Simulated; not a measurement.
# Bi4La2Au2, r2SCAN +U: a self-consistent calculation at fixed positions

Program: an electronic-structure code (development build), plane waves with its own PAW datasets. The cell is strained, with displaced atoms. It was generated, and needn't be a real material.

## Input

Lengths are in Å, energies in eV and positions fractional. Keys for the starting density, mixing and convergence are left out.

```yaml
crystal:
  lattice:
    - [4.511585, 0.02183, 0.015327]
    - [0.02183, 4.576718, 0.041777]
    - [0.032942, 0.089789, 9.502453]
  atoms:
    - { symbol: Bi, position: [0.324981, 0.256198, 0.767376] }
    - { symbol: Bi, position: [0.684673, 0.751526, 0.221526] }
    - { symbol: La, position: [0.75961, 0.774534, 0.762933] }
    - { symbol: La, position: [0.302861, 0.236217, 0.176508] }
    - { symbol: Bi, position: [0.757933, 0.240296, 0.542265] }
    - { symbol: Bi, position: [0.296406, 0.7414, 0.488417] }
    - { symbol: Au, position: [0.780662, 0.22018, 0.004397] }
    - { symbol: Au, position: [0.270019, 0.732502, 0.982513] }
kpoints:
  mp_grid: { grid: [4, 4, 2], shift: [0.0, 0.5, 0.5] }
magnetization:
  spin_polarized: false
scf:
  occupations: { method: fermi_dirac }
  lower_state_search: "off"
hamiltonian:
  pseudopotentials: { kind: paw }
  xc: r2scan
  hubbard:
    projectors: all-electron-ortho-atomic
    sites: [{ species: La, l: d, u_eff: 3.75 }]
basis:
  ecutwfc: 500
```

## Result

- Free energy: -88494.7832 eV per cell, -11061.8479 eV per atom (its zero depends on the PAW datasets)
- Energy extrapolated to zero smearing: -88494.7149 eV per cell
- Valence electrons: 120
- k-points at the start of the run: 16
- Spin: not polarised

Electrons near each atom are the smooth valence density's integral over a sphere (radii in Å: Bi 1.40, La 1.40, Au 1.40). The spheres may overlap, only waves up to 11 Å⁻¹ are summed, and the values aren't ionic charges.

| Atom | Electrons |
|---|---|
| Bi 1 | 13.14 |
| Bi 2 | 13.13 |
| La 3 | 8.36 |
| La 4 | 8.42 |
| Bi 5 | 13.05 |
| Bi 6 | 12.96 |
| Au 7 | 18.08 |
| Au 8 | 18.05 |

Eigenvalues of the Hubbard occupation matrices (for one spin):

- La 3 5d: 0.19 0.20 0.24 0.25 0.27
- La 4 5d: 0.18 0.20 0.22 0.24 0.30

Long-wave Fourier components of the smooth valence density, as its integral over the cell times exp(-iG·r), in electrons:

| h k l | d, Å | Re | Im |
|---|---|---|---|
| 0 0 1 | 9.501 | 17.8 | 5.23 |
| 0 0 2 | 4.750 | 18.8 | -7.61 |
| 0 1 0 | 4.576 | 2.57 | 0.21 |
| 1 0 0 | 4.511 | -12.8 | 1.01 |
| 0 1 1 | 4.153 | 12.1 | -1.86 |
| 0 1 -1 | 4.093 | -9.31 | -1.71 |
| 1 0 1 | 4.086 | 7.28 | 0.04 |
| 1 0 -1 | 4.065 | -4.71 | -3.15 |
| 0 1 2 | 3.327 | -8.43 | -1.55 |
| 1 0 2 | 3.282 | 15.8 | -1.84 |
| 0 1 -2 | 3.266 | 8.81 | 0.69 |
| 1 0 -2 | 3.260 | -2.68 | -3.00 |
| 1 1 0 | 3.228 | 17.9 | 0.71 |
| 1 -1 0 | 3.197 | -16.3 | 9.87 |

This state isn't known to be the ground state.
